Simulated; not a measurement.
# S8Ge2Cd4Ga2, PBE: a self-consistent calculation at fixed positions

Program: an electronic-structure code (development build), plane waves with its own PAW datasets. The cell is a crystal's, with a point defect. It was generated, and needn't be a real material.

## Input

Lengths are in Å, energies in eV and positions fractional. Keys for the starting density, mixing and convergence are left out.

```yaml
crystal:
  lattice:
    - [8.440931, -0.091542, 0.085954]
    - [-0.078045, 7.048848, 0.068358]
    - [0.069711, 0.065029, 6.715836]
  atoms:
    - { symbol: S, position: [0.020542, 0.365566, 0.533249] }
    - { symbol: Ge, position: [0.487046, 0.650654, 0.070206] }
    - { symbol: Cd, position: [0.263022, 0.81713, 0.501776] }
    - { symbol: Cd, position: [0.229153, 0.167559, 0.990491] }
    - { symbol: Cd, position: [0.741201, 0.856592, 0.496648] }
    - { symbol: Cd, position: [0.747382, 0.162068, 0.027455] }
    - { symbol: Ga, position: [0.482703, 0.306542, 0.530252] }
    - { symbol: Ga, position: [0.005672, 0.623757, 0.977952] }
    - { symbol: S, position: [0.253364, 0.156277, 0.367046] }
    - { symbol: Ge, position: [0.240061, 0.798376, 0.907741] }
    - { symbol: S, position: [0.77257, 0.121044, 0.429963] }
    - { symbol: S, position: [0.78359, 0.839834, 0.88638] }
    - { symbol: S, position: [0.020097, 0.718284, 0.365842] }
    - { symbol: S, position: [0.489851, 0.283452, 0.847153] }
    - { symbol: S, position: [0.508212, 0.647327, 0.380933] }
    - { symbol: S, position: [0.999163, 0.357216, 0.862882] }
kpoints:
  mp_grid: { grid: [2, 3, 3], shift: [0.5, 0.5, 0.5] }
magnetization:
  spin_polarized: true
scf:
  occupations: { method: gaussian, width: 0.019 }
hamiltonian:
  pseudopotentials: { kind: paw }
  xc: pbe
total_charge: -1
basis:
  ecutwfc: 420
```

## Result

- Free energy: -56380.5405 eV per cell, -3523.7838 eV per atom (its zero depends on the PAW datasets)
- Energy extrapolated to zero smearing: -56380.5399 eV per cell
- Valence electrons: 183
- k-points at the start of the run: 9
- Spin: collinear
- Total spin moment of the cell: about 1.0 μB

Electrons near each atom are the smooth valence density's integral over a sphere (radii in Å: S 1.32, Ge 1.40, Cd 1.40, Ga 1.40). The spheres may overlap, only waves up to 11 Å⁻¹ are summed, and the values aren't ionic charges. The spin moments are the program's own, from other spheres that don't overlap.

| Atom | Electrons | Spin moment, μB |
|---|---|---|
| S 1 | 5.15 | 0.20 |
| Ge 2 | 12.95 | 0.02 |
| Cd 3 | 18.87 | 0.01 |
| Cd 4 | 18.84 | 0.01 |
| Cd 5 | 19.30 | 0.00 |
| Cd 6 | 18.66 | 0.00 |
| Ga 7 | 12.01 | 0.01 |
| Ga 8 | 12.33 | 0.01 |
| S 9 | 5.28 | 0.05 |
| Ge 10 | 13.00 | 0.03 |
| S 11 | 5.88 | 0.01 |
| S 12 | 5.28 | 0.00 |
| S 13 | 5.27 | 0.17 |
| S 14 | 5.44 | 0.01 |
| S 15 | 5.54 | 0.01 |
| S 16 | 5.59 | 0.01 |

Long-wave Fourier components of the smooth valence density, as its integral over the cell times exp(-iG·r), in electrons:

| h k l | d, Å | Re | Im |
|---|---|---|---|
| 1 0 0 | 8.438 | -5.47 | -12.1 |
| 0 1 0 | 7.047 | 19.1 | 12.4 |
| 0 0 1 | 6.714 | 11.9 | 2.49 |
| 1 -1 0 | 5.469 | -7.99 | 1.05 |
| 1 1 0 | 5.351 | 9.66 | 9.92 |
| 1 0 1 | 5.308 | 19.2 | -1.51 |
| 1 0 -1 | 5.201 | 5.67 | -13.2 |
| 0 1 1 | 4.909 | -4.10 | -20.9 |
| 0 1 -1 | 4.814 | -10.4 | -19.3 |
| 1 -1 -1 | 4.244 | -17.7 | 7.55 |
| 1 1 1 | 4.243 | -1.40 | -15.5 |
| 1 -1 1 | 4.236 | 0.84 | -6.23 |
| 2 0 0 | 4.219 | -34.8 | -0.89 |
| 1 1 -1 | 4.128 | 8.00 | -7.20 |

This state isn't known to be the ground state.
